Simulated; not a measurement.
# AuCa3, PBE: a self-consistent calculation at fixed positions

Program: an electronic-structure code (development build), plane waves with its own PAW datasets. The cell is a crystal's, with a point defect. It was generated, and needn't be a real material.

## Input

Lengths are in Å, energies in eV and positions fractional. Keys for the starting density, mixing and convergence are left out.

```yaml
crystal:
  lattice:
    - [4.825519, 0.047105, 0.08537]
    - [0.047105, 4.800226, -0.029321]
    - [0.08537, -0.029321, 4.66431]
  atoms:
    - { symbol: Au, position: [0.015384, 0.98975, 0.986263] }
    - { symbol: Ca, position: [0.018461, 0.466082, 0.511358] }
    - { symbol: Ca, position: [0.558089, 0.971459, 0.519211] }
    - { symbol: Ca, position: [0.533348, 0.518255, 0.019955] }
kpoints:
  mp_grid: { grid: [4, 4, 4], shift: [0.5, 0.0, 0.5] }
magnetization:
  spin_polarized: false
scf:
  occupations: { method: gaussian, width: 0.0116 }
  lower_state_search: "off"
hamiltonian:
  pseudopotentials: { kind: paw }
  xc: pbe
basis:
  ecutwfc: 420
```

## Result

- Free energy: -18600.7111 eV per cell, -4650.1778 eV per atom (its zero depends on the PAW datasets)
- Energy extrapolated to zero smearing: -18600.7108 eV per cell
- Valence electrons: 49
- k-points at the start of the run: 32
- Spin: not polarised

Electrons near each atom are the smooth valence density's integral over a sphere (radii in Å: Au 1.40, Ca 1.40). The spheres may overlap, only waves up to 11 Å⁻¹ are summed, and the values aren't ionic charges.

| Atom | Electrons |
|---|---|
| Au 1 | 17.77 |
| Ca 2 | 8.50 |
| Ca 3 | 8.50 |
| Ca 4 | 8.50 |

Long-wave Fourier components of the smooth valence density, as its integral over the cell times exp(-iG·r), in electrons:

| h k l | d, Å | Re | Im |
|---|---|---|---|
| 1 0 0 | 4.822 | 8.59 | 1.92 |
| 0 1 0 | 4.799 | 8.05 | 1.61 |
| 0 0 1 | 4.662 | 7.91 | 1.86 |
| 1 1 0 | 3.436 | 6.75 | -1.84 |
| 1 0 1 | 3.414 | 6.69 | 0.16 |
| 1 -1 0 | 3.368 | 7.85 | 2.46 |
| 0 1 -1 | 3.366 | 6.86 | -0.44 |
| 0 1 1 | 3.322 | 6.75 | 3.84 |
| 1 0 -1 | 3.293 | 6.40 | -2.98 |
| 1 1 1 | 2.788 | 25.7 | -3.09 |
| 1 -1 1 | 2.776 | 24.7 | -7.14 |
| 1 1 -1 | 2.744 | 25.8 | -1.73 |
| 1 -1 -1 | 2.687 | 24.6 | -5.76 |
| 2 0 0 | 2.411 | 21.2 | -7.77 |

This state isn't known to be the ground state.
